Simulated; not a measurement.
# KIr, a composed functional: a self-consistent calculation at fixed positions

Program: an electronic-structure code (development build), plane waves with its own PAW datasets. The cell is a known structure type with other elements put in, at an estimated volume. It was generated, and needn't be a real material.

## Input

Lengths are in Å, energies in eV and positions fractional. Keys for the starting density, mixing and convergence are left out.

```yaml
crystal:
  lattice:
    - [0.0, 3.019512, 3.019512]
    - [3.019512, 0.0, 3.019512]
    - [3.019512, 3.019512, 0.0]
  atoms:
    - { symbol: K, position: [0.0, 0.0, 0.0] }
    - { symbol: Ir, position: [0.5, 0.5, 0.5] }
kpoints:
  mp_grid: { grid: [5, 5, 5], shift: [0.0, 0.0, 0.0] }
magnetization:
  spin_polarized: false
scf:
  occupations: { method: fermi_dirac, width: 0.0282 }
  lower_state_search: "off"
hamiltonian:
  pseudopotentials: { kind: paw }
  xc: { exchange: r2scan, correlation: pbesol }
basis:
  ecutwfc: 500
```

## Result

- Free energy: -13502.5588 eV per cell, -6751.2794 eV per atom (its zero depends on the PAW datasets)
- Energy extrapolated to zero smearing: -13502.5480 eV per cell
- Valence electrons: 26
- k-points at the start of the run: 10
- Spin: not polarised

Electrons near each atom are the smooth valence density's integral over a sphere (radii in Å: K 1.40, Ir 1.40). The spheres may overlap, only waves up to 11 Å⁻¹ are summed, and the values aren't ionic charges.

| Atom | Electrons |
|---|---|
| K 1 | 8.01 |
| Ir 2 | 15.64 |

Long-wave Fourier components of the smooth valence density, as its integral over the cell times exp(-iG·r), in electrons:

| h k l | d, Å | Re | Im |
|---|---|---|---|
| 0 1 0 | 3.487 | -5.70 | 0.00 |
| 1 0 0 | 3.487 | -5.70 | 0.00 |
| 1 1 1 | 3.487 | -5.70 | 0.00 |
| 0 0 1 | 3.487 | -5.70 | 0.00 |
| 0 1 1 | 3.019 | 15.2 | 0.00 |
| 1 0 1 | 3.019 | 15.2 | 0.00 |
| 1 1 0 | 3.019 | 15.2 | 0.00 |
| 0 1 -1 | 2.135 | 9.82 | 0.00 |
| 1 0 -1 | 2.135 | 9.82 | 0.00 |
| 1 1 2 | 2.135 | 9.82 | 0.00 |
| 1 2 1 | 2.135 | 9.82 | 0.00 |
| 1 -1 0 | 2.135 | 9.82 | 0.00 |
| 2 1 1 | 2.135 | 9.82 | 0.00 |
| 0 2 1 | 1.821 | -2.42 | 0.00 |

This state isn't known to be the ground state.
